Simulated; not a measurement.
# O10Sr2CsTa3, r2SCAN: a self-consistent calculation at fixed positions

Program: an electronic-structure code (development build), plane waves with its own PAW datasets. The cell is strained, with displaced atoms. It was generated, and needn't be a real material.

## Input

Lengths are in Å, energies in eV and positions fractional. Keys for the starting density, mixing and convergence are left out.

```yaml
crystal:
  lattice:
    - [4.08116608, 0.16927625, -0.07389731]
    - [0.16927625, 3.90160512, 0.07090972]
    - [-0.29445018, 0.28254585, 15.21673723]
  atoms:
    - { symbol: O, position: [0.99582293, 0.51476636, 0.2519228] }
    - { symbol: O, position: [0.51181896, 0.97685063, 0.25725962] }
    - { symbol: O, position: [0.98680663, 0.52369413, 0.74071612] }
    - { symbol: O, position: [0.49177063, 0.00759725, 0.74580532] }
    - { symbol: Sr, position: [0.49241853, 0.49620012, 0.15228759] }
    - { symbol: Sr, position: [0.5088662, 0.48742043, 0.8566416] }
    - { symbol: O, position: [0.97640225, 0.9847131, 0.39623885] }
    - { symbol: O, position: [0.0158921, 0.00172274, 0.60873385] }
    - { symbol: Cs, position: [0.50768727, 0.49124134, 0.50581873] }
    - { symbol: Ta, position: [0.01726806, 0.9809919, 0.28380673] }
    - { symbol: Ta, position: [0.01045727, 0.01142496, 0.71099249] }
    - { symbol: O, position: [0.02132775, 0.01127539, 0.13088578] }
    - { symbol: O, position: [0.00882046, 0.9946845, 0.87015424] }
    - { symbol: O, position: [0.00035748, 0.50168423, 0.00054466] }
    - { symbol: O, position: [0.52864613, 0.02241694, 0.99538546] }
    - { symbol: Ta, position: [0.99441503, 0.96765889, 0.00213932] }
kpoints:
  mp_grid: { grid: [5, 5, 2], shift: [0.0, 0.5, 0.5] }
magnetization:
  spin_polarized: false
scf:
  occupations: { method: fermi_dirac }
  lower_state_search: "off"
hamiltonian:
  pseudopotentials: { kind: paw }
  xc: r2scan
basis:
  ecutwfc: 500
```

## Result

- Free energy: -48337.0078 eV per cell, -3021.0630 eV per atom (its zero depends on the PAW datasets)
- Energy extrapolated to zero smearing: -48337.0078 eV per cell
- Valence electrons: 128
- k-points at the start of the run: 25
- Spin: not polarised

Electrons near each atom are the smooth valence density's integral over a sphere (radii in Å: O 0.95, Sr 1.40, Cs 1.40, Ta 1.40). The spheres may overlap, only waves up to 11 Å⁻¹ are summed, and the values aren't ionic charges.

| Atom | Electrons |
|---|---|
| O 1 | 5.84 |
| O 2 | 5.78 |
| O 3 | 5.82 |
| O 4 | 5.76 |
| Sr 5 | 8.07 |
| Sr 6 | 8.03 |
| O 7 | 5.82 |
| O 8 | 6.12 |
| Cs 9 | 6.69 |
| Ta 10 | 12.05 |
| Ta 11 | 12.75 |
| O 12 | 5.77 |
| O 13 | 5.73 |
| O 14 | 5.89 |
| O 15 | 5.80 |
| Ta 16 | 12.07 |

Long-wave Fourier components of the smooth valence density, as the integral over the cell of the density times exp(-iG·r), in electrons:

| h k l | d, Å | Re | Im |
|---|---|---|---|
| 0 0 1 | 15.200 | 19.7 | 0.05 |
| 0 0 2 | 7.600 | -16.2 | -1.26 |
| 0 0 3 | 5.067 | 11.9 | 2.22 |
| 1 0 0 | 4.068 | 29.1 | -0.01 |
| 1 0 -1 | 3.969 | 0.92 | 0.58 |
| 1 0 1 | 3.891 | 0.87 | 0.31 |
| 0 1 0 | 3.889 | 28.5 | 2.53 |
| 0 1 1 | 3.804 | 2.93 | 0.53 |
| 0 0 4 | 3.800 | 23.3 | 2.54 |
| 0 1 -1 | 3.733 | -1.97 | -0.14 |
| 1 0 -2 | 3.647 | -3.03 | 3.74 |
| 1 0 2 | 3.528 | -7.04 | 0.53 |
| 0 1 2 | 3.518 | -6.55 | -0.72 |
| 0 1 -2 | 3.409 | -3.75 | -1.46 |

This state isn't known to be the ground state.
